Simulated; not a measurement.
# ClBi2EuO4, PBE: a self-consistent calculation at fixed positions

Program: an electronic-structure code (development build), plane waves with its own PAW datasets. The cell is a known structure type with other elements put in, then strained and with its atoms displaced. It was generated, and needn't be a real material.

## Input

Lengths are in Å, energies in eV and positions fractional. Keys for the starting density, mixing and convergence are left out.

```yaml
crystal:
  lattice:
    - [3.820542, 0.05903, 0.130143]
    - [0.05903, 3.78089, -0.090065]
    - [0.306209, -0.21191, 9.03492]
  atoms:
    - { symbol: Cl, position: [0.011355, 0.026032, 0.500021] }
    - { symbol: Bi, position: [0.504647, 0.514692, 0.722303] }
    - { symbol: Bi, position: [0.523197, 0.498232, 0.276764] }
    - { symbol: Eu, position: [0.975089, 0.009153, 0.004776] }
    - { symbol: O, position: [0.516974, 0.997026, 0.841438] }
    - { symbol: O, position: [0.000109, 0.505195, 0.841389] }
    - { symbol: O, position: [0.491292, 0.004146, 0.154159] }
    - { symbol: O, position: [0.970928, 0.513904, 0.151895] }
kpoints:
  mp_grid: { grid: [5, 5, 2], shift: [0.5, 0.0, 0.5] }
magnetization:
  spin_polarized: false
scf:
  occupations: { method: fermi_dirac }
  lower_state_search: "off"
hamiltonian:
  pseudopotentials: { kind: paw }
  xc: pbe
basis:
  ecutwfc: 420
```

## Result

- Free energy: -36906.6917 eV per cell, -4613.3365 eV per atom (its zero depends on the PAW datasets)
- Energy extrapolated to zero smearing: -36906.3448 eV per cell
- Valence electrons: 78
- k-points at the start of the run: 25
- Spin: not polarised

Electrons near each atom are the smooth valence density's integral over a sphere (radii in Å: Cl 1.28, Bi 1.40, Eu 1.40, O 0.95). The spheres may overlap, only waves up to 11 Å⁻¹ are summed, and the values aren't ionic charges.

| Atom | Electrons |
|---|---|
| Cl 1 | 6.20 |
| Bi 2 | 12.86 |
| Bi 3 | 12.91 |
| Eu 4 | 14.93 |
| O 5 | 5.73 |
| O 6 | 5.72 |
| O 7 | 5.74 |
| O 8 | 5.78 |

Long-wave Fourier components of the smooth valence density, as the integral over the cell of the density times exp(-iG·r), in electrons:

| h k l | d, Å | Re | Im |
|---|---|---|---|
| 0 0 1 | 9.011 | 17.5 | -0.22 |
| 0 0 2 | 4.506 | -10.4 | -1.15 |
| 1 0 0 | 3.812 | -3.13 | 4.31 |
| 0 1 0 | 3.776 | -3.04 | -0.08 |
| 1 0 1 | 3.601 | 11.0 | 2.17 |
| 0 1 -1 | 3.545 | 10.8 | 0.60 |
| 1 0 -1 | 3.427 | 8.56 | 2.65 |
| 0 1 1 | 3.424 | 8.87 | -0.08 |
| 1 0 2 | 3.015 | 27.9 | -0.80 |
| 0 0 3 | 3.004 | -3.91 | -1.74 |
| 0 1 -2 | 2.966 | 27.1 | -1.44 |
| 0 1 2 | 2.827 | 26.2 | -2.21 |
| 1 0 -2 | 2.816 | 26.0 | 0.03 |
| 1 1 0 | 2.729 | 8.76 | -1.63 |

This state isn't known to be the ground state. Spin polarisation was switched off, and a magnetic state may lie much lower.
